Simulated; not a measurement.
# Ba4Bi4Zn2, a composed functional: a self-consistent calculation at fixed positions

Program: an electronic-structure code (development build), plane waves with its own PAW datasets. The cell is strained, with displaced atoms. It was generated, and needn't be a real material.

## Input

Lengths are in Å, energies in eV and positions fractional. Keys for the starting density, mixing and convergence are left out.

```yaml
crystal:
  lattice:
    - [0.165119, -0.039365, 7.460635]
    - [7.499182, -3.839849, 3.917362]
    - [7.140589, 3.459147, -3.583699]
  atoms:
    - { symbol: Ba, position: [0.269787, 0.053362, 0.664835] }
    - { symbol: Ba, position: [0.689112, 0.946565, 0.323628] }
    - { symbol: Ba, position: [0.204417, 0.653459, 0.084345] }
    - { symbol: Ba, position: [0.819658, 0.322766, 0.957639] }
    - { symbol: Bi, position: [0.250917, 0.838786, 0.369919] }
    - { symbol: Bi, position: [0.763669, 0.132338, 0.649068] }
    - { symbol: Bi, position: [0.172695, 0.41356, 0.821148] }
    - { symbol: Bi, position: [0.79082, 0.570408, 0.185568] }
    - { symbol: Zn, position: [0.286301, 0.480886, 0.507375] }
    - { symbol: Zn, position: [0.767549, 0.507649, 0.509891] }
kpoints:
  mp_grid: { grid: [2, 2, 2], shift: [0, 0, 0] }
magnetization:
  spin_polarized: false
scf:
  occupations: { method: fermi_dirac }
hamiltonian:
  pseudopotentials: { kind: paw }
  xc: { preset: r2scan0, exx: 0.231 }
basis:
  ecutwfc: 500
```

## Result

The hybrid ran on the mesh above. Its free energy and density were then corrected to a 4×3×3 mesh, by adding the change that an r2SCAN run showed between the two meshes.

- Free energy: -80151.2644 eV per cell, -8015.1264 eV per atom (its zero depends on the PAW datasets)
- Valence electrons: 124
- k-points at the start of the run: 8
- Spin: not polarised

Electrons near each atom are the smooth valence density's integral over a sphere (radii in Å: Ba 1.40, Bi 1.40, Zn 1.40). The spheres may overlap, only waves up to 11 Å⁻¹ are summed, and the values aren't ionic charges.

| Atom | Electrons |
|---|---|
| Ba 1 | 7.31 |
| Ba 2 | 7.30 |
| Ba 3 | 7.34 |
| Ba 4 | 7.32 |
| Bi 5 | 12.98 |
| Bi 6 | 12.96 |
| Bi 7 | 13.01 |
| Bi 8 | 12.97 |
| Zn 9 | 10.97 |
| Zn 10 | 11.12 |

Long-wave Fourier components of the smooth valence density, as its integral over the cell times exp(-iG·r), in electrons:

| h k l | d, Å | Re | Im |
|---|---|---|---|
| 0 1 1 | 7.307 | 25.4 | -0.08 |
| 1 1 0 | 6.763 | 2.50 | -3.35 |
| 0 1 0 | 6.636 | -22.5 | -1.09 |
| 1 0 -1 | 6.524 | 2.23 | -2.82 |
| 0 0 1 | 6.365 | -21.1 | -0.09 |
| 1 1 -1 | 5.222 | 2.35 | 0.91 |
| 1 0 0 | 5.175 | 9.83 | 0.39 |
| 1 2 0 | 4.394 | 23.8 | 5.24 |
| 1 -1 -1 | 4.236 | 18.1 | -0.14 |
| 1 1 1 | 4.210 | -19.1 | -2.13 |
| 1 2 1 | 4.163 | 2.84 | 4.35 |
| 0 2 1 | 4.145 | -17.5 | 1.04 |
| 1 0 -2 | 4.117 | -22.2 | -2.16 |
| 1 -1 -2 | 3.997 | 6.59 | 0.85 |

This state isn't known to be the ground state.
